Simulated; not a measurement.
# S8Nb4Sn4, PBE: a self-consistent calculation at fixed positions

Program: an electronic-structure code (development build), plane waves with its own PAW datasets. The cell is a slab in vacuum. It was generated, and needn't be a real material.

## Input

Lengths are in Å, energies in eV and positions fractional. Keys for the starting density, mixing and convergence are left out.

```yaml
crystal:
  lattice:
    - [17.287292, 0.0, 0.0]
    - [0.014467, -3.265301, 0.0]
    - [0.0, 0.0, 13.727161]
  atoms:
    - { symbol: S, position: [0.154617, 0.651558, 0.111239] }
    - { symbol: S, position: [0.135566, 0.222695, 0.314861] }
    - { symbol: S, position: [0.667034, 0.726781, 0.095219] }
    - { symbol: S, position: [0.663107, 0.278963, 0.308633] }
    - { symbol: S, position: [0.345783, 0.776989, 0.103694] }
    - { symbol: S, position: [0.334019, 0.305241, 0.297694] }
    - { symbol: S, position: [0.835838, 0.733916, 0.119404] }
    - { symbol: S, position: [0.843032, 0.265872, 0.303789] }
    - { symbol: Nb, position: [0.257006, 0.32037, 0.180545] }
    - { symbol: Nb, position: [0.223203, 0.764201, 0.382191] }
    - { symbol: Nb, position: [0.753348, 0.314938, 0.056365] }
    - { symbol: Nb, position: [0.737696, 0.769207, 0.243251] }
    - { symbol: Sn, position: [0.978963, 0.691756, 0.115113] }
    - { symbol: Sn, position: [0.991975, 0.320014, 0.309598] }
    - { symbol: Sn, position: [0.50483, 0.711528, 0.112937] }
    - { symbol: Sn, position: [0.494906, 0.233689, 0.292553] }
kpoints:
  mp_grid: { grid: [1, 6, 1], shift: [0.0, 0.5, 0.0] }
magnetization:
  spin_polarized: false
scf:
  occupations: { method: gaussian, width: 0.1354 }
  lower_state_search: "off"
hamiltonian:
  pseudopotentials: { kind: paw }
  xc: pbe
basis:
  ecutwfc: 420
```

## Result

- Free energy: -49523.6917 eV per cell, -3095.2307 eV per atom (its zero depends on the PAW datasets)
- Energy extrapolated to zero smearing: -49523.6443 eV per cell
- Valence electrons: 156
- k-points at the start of the run: 3
- Spin: not polarised

Electrons near each atom are the smooth valence density's integral over a sphere (radii in Å: S 1.32, Nb 1.40, Sn 1.40). The spheres may overlap, only waves up to 11 Å⁻¹ are summed, and the values aren't ionic charges.

| Atom | Electrons |
|---|---|
| S 1 | 5.31 |
| S 2 | 5.51 |
| S 3 | 5.89 |
| S 4 | 5.60 |
| S 5 | 5.36 |
| S 6 | 5.65 |
| S 7 | 5.83 |
| S 8 | 5.35 |
| Nb 9 | 11.74 |
| Nb 10 | 11.27 |
| Nb 11 | 12.02 |
| Nb 12 | 11.78 |
| Sn 13 | 12.18 |
| Sn 14 | 12.22 |
| Sn 15 | 12.17 |
| Sn 16 | 12.15 |

Long-wave Fourier components of the smooth valence density, as its integral over the cell times exp(-iG·r), in electrons:

| h k l | d, Å | Re | Im |
|---|---|---|---|
| 1 0 0 | 17.287 | 1.92 | 3.48 |
| 0 0 1 | 13.727 | 30.2 | -116 |
| 1 0 1 | 10.750 | -4.46 | 16.0 |
| 1 0 -1 | 10.750 | -3.55 | 18.1 |
| 2 0 0 | 8.644 | -12.7 | 0.13 |
| 2 0 1 | 7.314 | -1.14 | 11.3 |
| 2 0 -1 | 7.314 | -2.40 | -0.71 |
| 0 0 2 | 6.864 | -36.2 | -22.0 |
| 1 0 2 | 6.379 | 13.6 | 8.41 |
| 1 0 -2 | 6.379 | -10.9 | -1.43 |
| 3 0 0 | 5.762 | -2.13 | 1.51 |
| 2 0 2 | 5.375 | 3.48 | -0.96 |
| 2 0 -2 | 5.375 | -10.0 | -1.96 |
| 3 0 1 | 5.313 | 5.80 | -8.63 |

This state isn't known to be the ground state.
